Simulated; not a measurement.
# Gd2Au8Cs2, PBE: a self-consistent calculation at fixed positions

Program: an electronic-structure code (development build), plane waves with its own PAW datasets. The cell is a known structure type with other elements put in, then strained and with its atoms displaced. It was generated, and needn't be a real material.

## Input

Lengths are in Å, energies in eV and positions fractional. Keys for the starting density, mixing and convergence are left out.

```yaml
crystal:
  lattice:
    - [6.310121, -0.001931, -0.09069]
    - [-0.001931, 6.278336, -0.089098]
    - [-0.124243, -0.122063, 8.320361]
  atoms:
    - { symbol: Gd, position: [0.236783, 0.239069, 0.507657] }
    - { symbol: Gd, position: [0.744671, 0.755216, 0.505409] }
    - { symbol: Au, position: [0.612943, 0.113841, 0.314416] }
    - { symbol: Au, position: [0.390288, 0.599303, 0.295463] }
    - { symbol: Au, position: [0.889332, 0.396816, 0.301239] }
    - { symbol: Au, position: [0.10926, 0.905628, 0.303603] }
    - { symbol: Au, position: [0.59937, 0.390617, 0.696205] }
    - { symbol: Au, position: [0.397226, 0.887992, 0.700915] }
    - { symbol: Au, position: [0.885793, 0.10839, 0.701497] }
    - { symbol: Au, position: [0.104736, 0.59365, 0.702609] }
    - { symbol: Cs, position: [0.239346, 0.247279, 0.998663] }
    - { symbol: Cs, position: [0.754056, 0.748152, 0.998744] }
kpoints:
  mp_grid: { grid: [3, 3, 2], shift: [0.5, 0.5, 0.5] }
magnetization:
  spin_polarized: false
scf:
  occupations: { method: fermi_dirac }
  lower_state_search: "off"
hamiltonian:
  pseudopotentials: { kind: paw }
  xc: pbe
basis:
  ecutwfc: 420
```

## Result

- Free energy: -135189.2966 eV per cell, -11265.7747 eV per atom (its zero depends on the PAW datasets)
- Energy extrapolated to zero smearing: -135188.3919 eV per cell
- Valence electrons: 206
- k-points at the start of the run: 9
- Spin: not polarised

Electrons near each atom are the smooth valence density's integral over a sphere (radii in Å: Gd 1.40, Au 1.40, Cs 1.40). The spheres may overlap, only waves up to 11 Å⁻¹ are summed, and the values aren't ionic charges.

| Atom | Electrons |
|---|---|
| Gd 1 | 15.94 |
| Gd 2 | 15.91 |
| Au 3 | 17.87 |
| Au 4 | 17.81 |
| Au 5 | 17.88 |
| Au 6 | 17.85 |
| Au 7 | 17.86 |
| Au 8 | 17.85 |
| Au 9 | 17.89 |
| Au 10 | 17.85 |
| Cs 11 | 6.71 |
| Cs 12 | 6.71 |

Long-wave Fourier components of the smooth valence density, as its integral over the cell times exp(-iG·r), in electrons:

| h k l | d, Å | Re | Im |
|---|---|---|---|
| 0 0 1 | 8.315 | -63.1 | 2.09 |
| 1 0 0 | 6.308 | 0.46 | 0.91 |
| 0 1 0 | 6.276 | 0.10 | -2.98 |
| 1 0 -1 | 5.098 | 1.11 | -0.53 |
| 0 1 -1 | 5.080 | -1.95 | 2.11 |
| 1 0 1 | 4.956 | 0.79 | -2.69 |
| 0 1 1 | 4.941 | -2.65 | 2.26 |
| 1 -1 0 | 4.452 | -7.90 | 2.73 |
| 1 1 0 | 4.446 | 8.89 | -1.55 |
| 0 0 2 | 4.158 | -57.4 | 0.21 |
| 1 1 -1 | 3.990 | 4.05 | 3.99 |
| 1 -1 -1 | 3.925 | 0.53 | 0.70 |
| 1 -1 1 | 3.925 | -4.50 | -1.27 |
| 1 1 1 | 3.856 | 1.18 | -3.04 |

This state isn't known to be the ground state.
